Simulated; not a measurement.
# RuPt3N, r2SCAN: a self-consistent calculation at fixed positions

Program: an electronic-structure code (development build), plane waves with its own PAW datasets. The cell is a known structure type with other elements put in, at an estimated volume. It was generated, and needn't be a real material.

## Input

Lengths are in Å, energies in eV and positions fractional. Keys for the starting density, mixing and convergence are left out.

```yaml
crystal:
  lattice:
    - [3.977119, 0.0, 0.0]
    - [0.0, 3.977119, 0.0]
    - [0.0, 0.0, 3.977119]
  atoms:
    - { symbol: Ru, position: [0.0, 0.0, 0.0] }
    - { symbol: Pt, position: [0.0, 0.5, 0.5] }
    - { symbol: Pt, position: [0.5, 0.0, 0.5] }
    - { symbol: Pt, position: [0.5, 0.5, 0.0] }
    - { symbol: "N", position: [0.5, 0.5, 0.5] }
kpoints:
  mp_grid: { grid: [5, 5, 5], shift: [0.0, 0.0, 0.0] }
magnetization:
  spin_polarized: false
scf:
  occupations: { method: fermi_dirac }
  lower_state_search: "off"
hamiltonian:
  pseudopotentials: { kind: paw }
  xc: r2scan
basis:
  ecutwfc: 500
```

## Result

- Free energy: -43881.0912 eV per cell, -8776.2182 eV per atom (its zero depends on the PAW datasets)
- Energy extrapolated to zero smearing: -43880.9762 eV per cell
- Valence electrons: 75
- k-points at the start of the run: 10
- Spin: not polarised

Electrons near each atom are the smooth valence density's integral over a sphere (radii in Å: Ru 1.40, Pt 1.40, N 1.02). The spheres may overlap, only waves up to 11 Å⁻¹ are summed, and the values aren't ionic charges.

| Atom | Electrons |
|---|---|
| Ru 1 | 15.12 |
| Pt 2 | 17.52 |
| Pt 3 | 17.52 |
| Pt 4 | 17.52 |
| N 5 | 5.49 |

Long-wave Fourier components of the smooth valence density, as its integral over the cell times exp(-iG·r), in electrons:

| h k l | d, Å | Re | Im |
|---|---|---|---|
| 0 0 1 | 3.977 | -5.30 | 0.00 |
| 0 1 0 | 3.977 | -5.30 | 0.00 |
| 1 0 0 | 3.977 | -5.30 | 0.00 |
| 0 1 1 | 2.812 | 1.93 | 0.00 |
| 0 1 -1 | 2.812 | 1.93 | 0.00 |
| 1 0 1 | 2.812 | 1.93 | 0.00 |
| 1 0 -1 | 2.812 | 1.93 | 0.00 |
| 1 1 0 | 2.812 | 1.93 | 0.00 |
| 1 -1 0 | 2.812 | 1.93 | 0.00 |
| 1 1 1 | 2.296 | 28.5 | 0.00 |
| 1 1 -1 | 2.296 | 28.5 | 0.00 |
| 1 -1 1 | 2.296 | 28.5 | 0.00 |
| 1 -1 -1 | 2.296 | 28.5 | 0.00 |
| 0 0 2 | 1.989 | 26.8 | 0.00 |

This state isn't known to be the ground state.
